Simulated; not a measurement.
# CdCrAu, BLYP with spin-orbit coupling: a self-consistent calculation at fixed positions

Program: an electronic-structure code (development build), plane waves with its own PAW datasets. The cell is a known structure type with other elements put in, then strained and with its atoms displaced. It was generated, and needn't be a real material.

## Input

Lengths are in Å, energies in eV and positions fractional. Keys for the starting density, mixing and convergence are left out.

```yaml
crystal:
  lattice:
    - [0.009793, 2.82095, 2.856818]
    - [2.895558, 0.004081, 2.862529]
    - [2.865543, 2.796646, 0.034096]
  atoms:
    - { symbol: Cd, position: [0.448523, 0.540854, 0.462626] }
    - { symbol: Cr, position: [0.973605, 0.999064, 0.036407], spin: 3, spin_axis: [0.71563, 0.69843, 0.00852] }
    - { symbol: Au, position: [0.20166, 0.253623, 0.27663] }
kpoints:
  mp_grid: { grid: [6, 6, 6], shift: [0.5, 0.0, 0.0] }
magnetization:
  noncollinear: true
  spin_orbit: true
scf:
  occupations: { method: gaussian, width: 0.1107 }
hamiltonian:
  pseudopotentials: { kind: paw_fr }
  xc: blyp
basis:
  ecutwfc: 420
```

## Result

- Free energy: -24867.0188 eV per cell, -8289.0063 eV per atom (its zero depends on the PAW datasets)
- Energy extrapolated to zero smearing: -24867.0090 eV per cell
- Valence electrons: 53
- k-points at the start of the run: 216
- Spin: spinor wavefunctions
- Total spin moment of the cell: about (2.1, -2.1, -0.9) μB

Electrons near each atom are the smooth valence density's integral over a sphere (radii in Å: Cd 1.40, Cr 1.40, Au 1.40). The spheres may overlap, only waves up to 11 Å⁻¹ are summed, and the values aren't ionic charges. The spin moments are the program's own, under a smooth weight round each atom that overlaps its neighbours', so an atom can show some of a neighbour's spin and they needn't add up to the total.

| Atom | Electrons | Spin moment (x, y, z), μB |
|---|---|---|
| Cd 1 | 19.56 | 0.02, -0.02, -0.01 |
| Cr 2 | 13.77 | 1.75, -1.82, -0.79 |
| Au 3 | 18.69 | 0.11, -0.11, -0.05 |

Long-wave Fourier components of the smooth valence density, as its integral over the cell times exp(-iG·r), in electrons:

| h k l | d, Å | Re | Im |
|---|---|---|---|
| 1 1 1 | 3.299 | -5.09 | 7.72 |
| 0 1 0 | 3.292 | -4.09 | -8.91 |
| 1 0 0 | 3.284 | 0.10 | -14.9 |
| 0 0 1 | 3.247 | -6.20 | -17.9 |
| 0 1 1 | 2.875 | 11.0 | -0.19 |
| 1 1 0 | 2.842 | 11.2 | -0.67 |
| 1 0 1 | 2.807 | 8.98 | 4.73 |
| 1 2 1 | 2.036 | 23.4 | 0.73 |
| 1 -1 0 | 2.016 | 21.1 | 8.43 |
| 1 0 -1 | 2.007 | 21.7 | 6.60 |
| 2 1 1 | 2.007 | 20.6 | 8.98 |
| 1 1 2 | 2.001 | 21.3 | 2.44 |
| 0 1 -1 | 1.987 | 21.4 | -1.76 |
| 0 2 1 | 1.737 | -0.62 | 6.04 |

This state isn't known to be the ground state.
